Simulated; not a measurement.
# Ti8Pb4Sb4, a composed functional: a self-consistent calculation at fixed positions

Program: an electronic-structure code (development build), plane waves with its own PAW datasets. The cell is a known structure type with other elements put in, at an estimated volume. It was generated, and needn't be a real material.

## Input

Lengths are in Å, energies in eV and positions fractional. Keys for the starting density, mixing and convergence are left out.

```yaml
crystal:
  lattice:
    - [3.5181774, 4.27151028, 0.0]
    - [3.5181774, -4.27151028, 0.0]
    - [0.0, 0.0, -10.36755214]
  atoms:
    - { symbol: Ti, position: [0.082, 0.082, 0.731] }
    - { symbol: Ti, position: [0.918, 0.918, 0.231] }
    - { symbol: Ti, position: [0.673, 0.673, 0.736] }
    - { symbol: Ti, position: [0.327, 0.327, 0.236] }
    - { symbol: Ti, position: [0.375, 0.863, 0.563] }
    - { symbol: Ti, position: [0.625, 0.137, 0.063] }
    - { symbol: Ti, position: [0.137, 0.625, 0.063] }
    - { symbol: Ti, position: [0.863, 0.375, 0.563] }
    - { symbol: Pb, position: [0.12, 0.12, 0.0] }
    - { symbol: Pb, position: [0.88, 0.88, 0.5] }
    - { symbol: Pb, position: [0.638, 0.638, 0.011] }
    - { symbol: Pb, position: [0.362, 0.362, 0.511] }
    - { symbol: Sb, position: [0.3983, 0.8457, 0.29] }
    - { symbol: Sb, position: [0.6017, 0.1543, 0.79] }
    - { symbol: Sb, position: [0.1543, 0.6017, 0.79] }
    - { symbol: Sb, position: [0.8457, 0.3983, 0.29] }
kpoints:
  mp_grid: { grid: [4, 4, 2], shift: [0.0, 0.0, 0.0] }
magnetization:
  spin_polarized: false
scf:
  occupations: { method: fermi_dirac }
  lower_state_search: "off"
hamiltonian:
  pseudopotentials: { kind: paw }
  xc: { exchange: { pbe: 0.88, b88: 0.12 }, correlation: pbe }
basis:
  ecutwfc: 420
```

## Result

- Free energy: -93596.7909 eV per cell, -5849.7994 eV per atom (its zero depends on the PAW datasets)
- Energy extrapolated to zero smearing: -93596.4434 eV per cell
- Valence electrons: 212
- k-points at the start of the run: 14
- Spin: not polarised

Electrons near each atom are the smooth valence density's integral over a sphere (radii in Å: Ti 1.40, Pb 1.40, Sb 1.40). The spheres may overlap, only waves up to 11 Å⁻¹ are summed, and the values aren't ionic charges.

| Atom | Electrons |
|---|---|
| Ti 1 | 11.06 |
| Ti 2 | 11.06 |
| Ti 3 | 11.03 |
| Ti 4 | 11.03 |
| Ti 5 | 11.01 |
| Ti 6 | 11.01 |
| Ti 7 | 11.01 |
| Ti 8 | 11.01 |
| Pb 9 | 12.38 |
| Pb 10 | 12.38 |
| Pb 11 | 12.31 |
| Pb 12 | 12.31 |
| Sb 13 | 13.32 |
| Sb 14 | 13.32 |
| Sb 15 | 13.32 |
| Sb 16 | 13.32 |

Long-wave Fourier components of the smooth valence density, as its integral over the cell times exp(-iG·r), in electrons:

| h k l | d, Å | Re | Im |
|---|---|---|---|
| 0 1 0 | 5.431 | 3.06 | 0.00 |
| 1 0 0 | 5.431 | 3.06 | 0.00 |
| 0 0 2 | 5.184 | -9.86 | -16.0 |
| 0 1 1 | 4.811 | -1.59 | -1.06 |
| 0 1 -1 | 4.811 | 1.59 | -1.06 |
| 1 0 1 | 4.811 | -1.59 | -1.06 |
| 1 0 -1 | 4.811 | 1.59 | -1.06 |
| 1 -1 0 | 4.271 | -2.43 | 0.00 |
| 0 1 2 | 3.750 | -1.35 | -2.22 |
| 0 1 -2 | 3.750 | -1.35 | 2.22 |
| 1 0 2 | 3.750 | -1.35 | -2.22 |
| 1 0 -2 | 3.750 | -1.35 | 2.22 |
| 1 1 0 | 3.518 | 1.44 | 0.00 |
| 1 1 1 | 3.332 | 0.18 | 8.61 |

This state isn't known to be the ground state.
